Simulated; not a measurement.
# Cu5Y, a composed functional: a self-consistent calculation at fixed positions

Program: an electronic-structure code (development build), plane waves with its own PAW datasets. The cell matches entry 2106139 of the Crystallography Open Database, at 1.009 times its volume per atom.

## Input

Lengths are in Å, energies in eV and positions fractional. Keys for the starting density, mixing and convergence are left out.

```yaml
crystal:
  lattice:
    - [5.01973369, 0.0, 0.0]
    - [-2.50986684, 4.34721976, 0.0]
    - [0.0, 0.0, 4.10906072]
  atoms:
    - { symbol: Cu, position: [0.5, 0.0, 0.5], spin: 1.0 }
    - { symbol: Cu, position: [0.5, 0.5, 0.5], spin: 1.0 }
    - { symbol: Cu, position: [0.0, 0.5, 0.5], spin: 1.0 }
    - { symbol: Cu, position: [0.3333, 0.6667, 0.0], spin: 1.0 }
    - { symbol: Cu, position: [0.6666, 0.3333, 0.0], spin: 1.0 }
    - { symbol: "Y", position: [0.0, 0.0, 0.0] }
kpoints:
  mp_grid: { grid: [4, 4, 5], shift: [0, 0, 0] }
magnetization:
  spin_polarized: true
scf:
  occupations: { method: gaussian, width: 0.0371 }
hamiltonian:
  pseudopotentials: { kind: paw }
  xc:
    exchange: pbe
    correlation: pbe
    exx: { coeff: 0.127, omega: 0.265 }
basis:
  ecutwfc: 420
```

## Result

- Free energy: -36974.0236 eV per cell, -6162.3373 eV per atom (its zero depends on the PAW datasets)
- Energy extrapolated to zero smearing: -36974.0215 eV per cell
- Valence electrons: 106
- k-points at the start of the run: 21
- Spin: collinear
- Total spin moment of the cell: about 1.0 μB

Electrons near each atom are the smooth valence density's integral over a sphere (radii in Å: Cu 1.40, Y 1.40). The spheres may overlap, only waves up to 11 Å⁻¹ are summed, and the values aren't ionic charges. The spin moments are the program's own, from other spheres that don't overlap.

| Atom | Electrons | Spin moment, μB |
|---|---|---|
| Cu 1 | 18.81 | 0.10 |
| Cu 2 | 18.81 | 0.10 |
| Cu 3 | 18.81 | 0.10 |
| Cu 4 | 18.77 | 0.06 |
| Cu 5 | 18.77 | 0.06 |
| Y 6 | 8.84 | 0.14 |

Long-wave Fourier components of the smooth valence density, as its integral over the cell times exp(-iG·r), in electrons:

| h k l | d, Å | Re | Im |
|---|---|---|---|
| 0 1 0 | 4.347 | -25.9 | 0.00 |
| 1 0 0 | 4.347 | -25.9 | -0.01 |
| 1 -1 0 | 4.347 | -25.9 | -0.01 |
| 0 0 1 | 4.109 | -9.29 | 0.00 |
| 0 1 1 | 2.986 | 5.18 | 0.00 |
| 0 1 -1 | 2.986 | 5.18 | 0.00 |
| 1 0 1 | 2.986 | 5.17 | 0.00 |
| 1 0 -1 | 2.986 | 5.17 | 0.00 |
| 1 -1 1 | 2.986 | 5.17 | 0.00 |
| 1 -1 -1 | 2.986 | 5.17 | 0.00 |
| 1 1 0 | 2.510 | 17.4 | 0.01 |
| 1 -2 0 | 2.510 | 17.4 | 0.01 |
| 2 -1 0 | 2.510 | 17.4 | 0.02 |
| 0 2 0 | 2.174 | 27.5 | 0.00 |

This state isn't known to be the ground state.
